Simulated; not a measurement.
# Ba2Ge6Tl2, a composed functional: a self-consistent calculation at fixed positions

Program: an electronic-structure code (development build), plane waves with its own PAW datasets. The cell is a known structure type with other elements put in, at an estimated volume. It was generated, and needn't be a real material.

## Input

Lengths are in Å, energies in eV and positions fractional. Keys for the starting density, mixing and convergence are left out.

```yaml
crystal:
  lattice:
    - [3.332879, 3.329552, 4.703456]
    - [3.332879, -3.329552, 4.703456]
    - [3.380487, 3.329552, -4.703456]
  atoms:
    - { symbol: Ba, position: [0.2506, 0.5085, 0.2579] }
    - { symbol: Ba, position: [0.7494, 0.4915, 0.7421] }
    - { symbol: Ge, position: [0.2602, 0.0698, 0.8096] }
    - { symbol: Ge, position: [0.7398, 0.9302, 0.1904] }
    - { symbol: Tl, position: [0.0, 0.0, 0.0] }
    - { symbol: Ge, position: [0.2165, 0.0063, 0.298] }
    - { symbol: Ge, position: [0.2917, 0.4855, 0.702] }
    - { symbol: Ge, position: [0.7835, 0.9937, 0.702] }
    - { symbol: Ge, position: [0.7083, 0.5145, 0.298] }
    - { symbol: Tl, position: [0.5, 0.0, 0.5] }
kpoints:
  mp_grid: { grid: [2, 2, 2], shift: [0, 0, 0] }
magnetization:
  spin_polarized: false
scf:
  occupations: { method: fermi_dirac, width: 0.0324 }
hamiltonian:
  pseudopotentials: { kind: paw }
  xc:
    exchange: pbe
    correlation: pbe
    exx: { coeff: 0.208, omega: 0.146 }
basis:
  ecutwfc: 420
```

## Result

The hybrid ran on the mesh above. Its free energy and density were then corrected to a 4×4×4 mesh, by adding the change that a PBE run showed between the two meshes.

- Free energy: -60562.1482 eV per cell, -6056.2148 eV per atom (its zero depends on the PAW datasets)
- Valence electrons: 130
- k-points at the start of the run: 6
- Spin: not polarised

Electrons near each atom are the smooth valence density's integral over a sphere (radii in Å: Ba 1.40, Ge 1.40, Tl 1.40). The spheres may overlap, only waves up to 11 Å⁻¹ are summed, and the values aren't ionic charges.

| Atom | Electrons |
|---|---|
| Ba 1 | 7.52 |
| Ba 2 | 7.52 |
| Ge 3 | 13.14 |
| Ge 4 | 13.14 |
| Tl 5 | 11.95 |
| Ge 6 | 13.14 |
| Ge 7 | 13.14 |
| Ge 8 | 13.14 |
| Ge 9 | 13.14 |
| Tl 10 | 12.35 |

Long-wave Fourier components of the smooth valence density, as its integral over the cell times exp(-iG·r), in electrons:

| h k l | d, Å | Re | Im |
|---|---|---|---|
| 0 0 1 | 5.478 | -6.28 | 0.00 |
| 1 1 0 | 5.451 | -2.65 | 0.00 |
| 0 1 -1 | 5.435 | -2.82 | 0.00 |
| 1 0 0 | 5.435 | -2.82 | 0.00 |
| 0 1 0 | 4.728 | 28.5 | 0.00 |
| 1 0 1 | 4.728 | 28.5 | 0.00 |
| 1 1 -1 | 4.704 | 25.6 | 0.00 |
| 1 1 1 | 3.357 | -4.17 | 0.00 |
| 0 1 -2 | 3.340 | 4.41 | 0.00 |
| 1 0 -1 | 3.340 | 4.41 | 0.00 |
| 1 -1 1 | 3.330 | 2.97 | 0.00 |
| 1 2 -1 | 3.329 | 5.62 | 0.00 |
| 2 1 0 | 3.329 | 5.62 | 0.00 |
| 0 1 1 | 2.860 | 15.3 | 0.00 |

This state isn't known to be the ground state.
